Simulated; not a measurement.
# La2Fe2As2O2, PBE: a self-consistent calculation at fixed positions

Program: an electronic-structure code (development build), plane waves with its own PAW datasets. The cell is strained, with displaced atoms. It was generated, and needn't be a real material.

## Input

Lengths are in Å, energies in eV and positions fractional. Keys for the starting density, mixing and convergence are left out.

```yaml
crystal:
  lattice:
    - [4.010803, -0.001657, -0.001455]
    - [-0.001657, 4.008769, 0.012351]
    - [-0.003153, 0.026753, 8.734108]
  atoms:
    - { symbol: La, position: [0.234024, 0.252345, 0.147166] }
    - { symbol: La, position: [0.745749, 0.729937, 0.849652] }
    - { symbol: Fe, position: [0.751316, 0.246461, 0.501973], spin: 4, spin_axis: [1.0, 0.0, 0.0] }
    - { symbol: Fe, position: [0.258335, 0.739122, 0.498829], spin: 4, spin_axis: [-0.5, 0.86602, 0.0] }
    - { symbol: As, position: [0.249739, 0.235447, 0.649474] }
    - { symbol: As, position: [0.754224, 0.756048, 0.354007] }
    - { symbol: O, position: [0.746324, 0.239535, 0.997131] }
    - { symbol: O, position: [0.276491, 0.747271, 0.989391] }
kpoints:
  mp_grid: { grid: [5, 5, 2], shift: [0.0, 0.0, 0.5] }
magnetization:
  noncollinear: true
  spin_orbit: false
scf:
  occupations: { method: fermi_dirac }
hamiltonian:
  pseudopotentials: { kind: paw }
  xc: pbe
basis:
  ecutwfc: 420
```

## Result

- Free energy: -32317.6542 eV per cell, -4039.7068 eV per atom (its zero depends on the PAW datasets)
- Energy extrapolated to zero smearing: -32317.5792 eV per cell
- Valence electrons: 96
- k-points at the start of the run: 25
- Spin: spinor wavefunctions
- Total spin moment of the cell: about (0.0, 0.0, 0.0) μB

Electrons near each atom are the smooth valence density's integral over a sphere (radii in Å: La 1.40, Fe 1.40, As 1.40, O 0.95). The spheres may overlap, only waves up to 11 Å⁻¹ are summed, and the values aren't ionic charges. The spin moments are the program's own, under a smooth weight round each atom that overlaps its neighbours', so an atom can show some of a neighbour's spin and they needn't add up to the total.

| Atom | Electrons | Spin moment (x, y, z), μB |
|---|---|---|
| La 1 | 8.26 | 0.00, 0.00, 0.00 |
| La 2 | 8.34 | 0.00, 0.00, 0.00 |
| Fe 3 | 15.84 | 1.38, -0.80, 0.00 |
| Fe 4 | 15.84 | -1.38, 0.80, 0.00 |
| As 5 | 14.38 | 0.00, 0.00, 0.00 |
| As 6 | 14.40 | 0.00, 0.00, 0.00 |
| O 7 | 5.70 | -0.01, 0.00, 0.00 |
| O 8 | 5.70 | 0.01, 0.00, 0.00 |

Long-wave Fourier components of the smooth valence density, as its integral over the cell times exp(-iG·r), in electrons:

| h k l | d, Å | Re | Im |
|---|---|---|---|
| 0 0 1 | 8.734 | -24.6 | 0.89 |
| 0 0 2 | 4.367 | 27.0 | 0.88 |
| 1 0 0 | 4.011 | -0.79 | 0.13 |
| 0 1 0 | 4.009 | 0.33 | 0.00 |
| 0 1 1 | 3.652 | 8.95 | -0.28 |
| 1 0 -1 | 3.646 | -9.81 | 0.63 |
| 1 0 1 | 3.644 | 9.12 | -1.01 |
| 0 1 -1 | 3.635 | -9.93 | -0.31 |
| 0 1 2 | 2.962 | -28.0 | -0.73 |
| 1 0 -2 | 2.955 | 24.2 | 0.71 |
| 1 0 2 | 2.953 | -27.2 | 0.02 |
| 0 1 -2 | 2.944 | 26.8 | 1.13 |
| 0 0 3 | 2.911 | -2.29 | 0.47 |
| 1 -1 0 | 2.837 | -4.08 | 1.97 |

This state isn't known to be the ground state.
